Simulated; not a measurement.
# EuS7Ge3Ag, a composed functional: a self-consistent calculation at fixed positions

Program: an electronic-structure code (development build), plane waves with its own PAW datasets. The system is an isolated atom, molecule or cluster in a periodic box.

## Input

Lengths are in Å, energies in eV and positions fractional. Keys for the starting density, mixing and convergence are left out.

```yaml
crystal:
  lattice:
    - [15.185424, 0.0, 0.0]
    - [0.0, 15.185424, 0.0]
    - [0.0, 0.0, 15.185424]
  atoms:
    - { symbol: Eu, position: [0.5, 0.5, 0.5], spin: 7 }
    - { symbol: S, position: [0.329592721, 0.56415792, 0.58215372] }
    - { symbol: S, position: [0.670407279, 0.43584208, 0.58215372] }
    - { symbol: Ge, position: [0.670407279, 0.308918041, 0.504850656] }
    - { symbol: Ge, position: [0.329592721, 0.691081959, 0.504850656] }
    - { symbol: S, position: [0.670407279, 0.541814803, 0.39201312] }
    - { symbol: Ge, position: [0.670407279, 0.64673354, 0.291353464] }
    - { symbol: S, position: [0.553262499, 0.316268906, 0.415284314] }
    - { symbol: S, position: [0.446737501, 0.683731094, 0.415284314] }
    - { symbol: Ag, position: [0.670407279, 0.385041386, 0.7364823] }
    - { symbol: S, position: [0.329592721, 0.458185197, 0.39201312] }
    - { symbol: S, position: [0.446737501, 0.345915594, 0.628781507] }
kpoints:
  mp_grid: { grid: [1, 1, 1], shift: [0, 0, 0] }
magnetization:
  spin_polarized: true
scf:
  occupations: { method: fermi_dirac }
hamiltonian:
  pseudopotentials: { kind: paw }
  xc:
    exchange: pbe
    correlation: pbe
    exx: { coeff: 0.443, omega: 0.138 }
basis:
  ecutwfc: 420
```

## Result

- Free energy: -35572.1825 eV per cell, -2964.3485 eV per atom (its zero depends on the PAW datasets)
- Energy extrapolated to zero smearing: -35572.1820 eV per cell
- Valence electrons: 120
- k-points at the start of the run: 1
- Spin: collinear
- Total spin moment of the cell: about 2.0 μB

Electrons near each atom are the smooth valence density's integral over a sphere (radii in Å: Eu 1.40, S 1.32, Ge 1.40, Ag 1.40). The spheres may overlap, only waves up to 11 Å⁻¹ are summed, and the values aren't ionic charges. The spin moments are the program's own, from other spheres that don't overlap.

| Atom | Electrons | Spin moment, μB |
|---|---|---|
| Eu 1 | 14.75 | 6.92 |
| S 2 | 5.19 | -0.28 |
| S 3 | 5.35 | -0.06 |
| Ge 4 | 12.80 | 0.01 |
| Ge 5 | 12.72 | -0.10 |
| S 6 | 5.20 | -0.02 |
| Ge 7 | 12.49 | 0.00 |
| S 8 | 5.21 | -0.21 |
| S 9 | 5.20 | -0.23 |
| Ag 10 | 17.84 | 0.00 |
| S 11 | 4.77 | -1.54 |
| S 12 | 4.80 | -1.44 |

Long-wave Fourier components of the smooth valence density, as its integral over the cell times exp(-iG·r), in electrons:

| h k l | d, Å | Re | Im |
|---|---|---|---|
| 0 0 1 | 15.185 | -82.7 | 2.77 |
| 0 1 0 | 15.185 | -78.5 | -6.38 |
| 1 0 0 | 15.185 | -72.9 | 26.2 |
| 0 1 1 | 10.738 | 78.2 | -2.71 |
| 0 1 -1 | 10.738 | 27.5 | 6.14 |
| 1 0 1 | 10.738 | 50.1 | -3.85 |
| 1 0 -1 | 10.738 | 56.4 | -2.98 |
| 1 1 0 | 10.738 | 75.0 | -12.8 |
| 1 -1 0 | 10.738 | 22.1 | -23.1 |
| 1 1 1 | 8.767 | -68.1 | 22.4 |
| 1 1 -1 | 8.767 | -49.4 | -22.3 |
| 1 -1 1 | 8.767 | 5.59 | -13.8 |
| 1 -1 -1 | 8.767 | -29.8 | 22.7 |
| 0 0 2 | 7.593 | 25.3 | 6.96 |

This state isn't known to be the ground state.
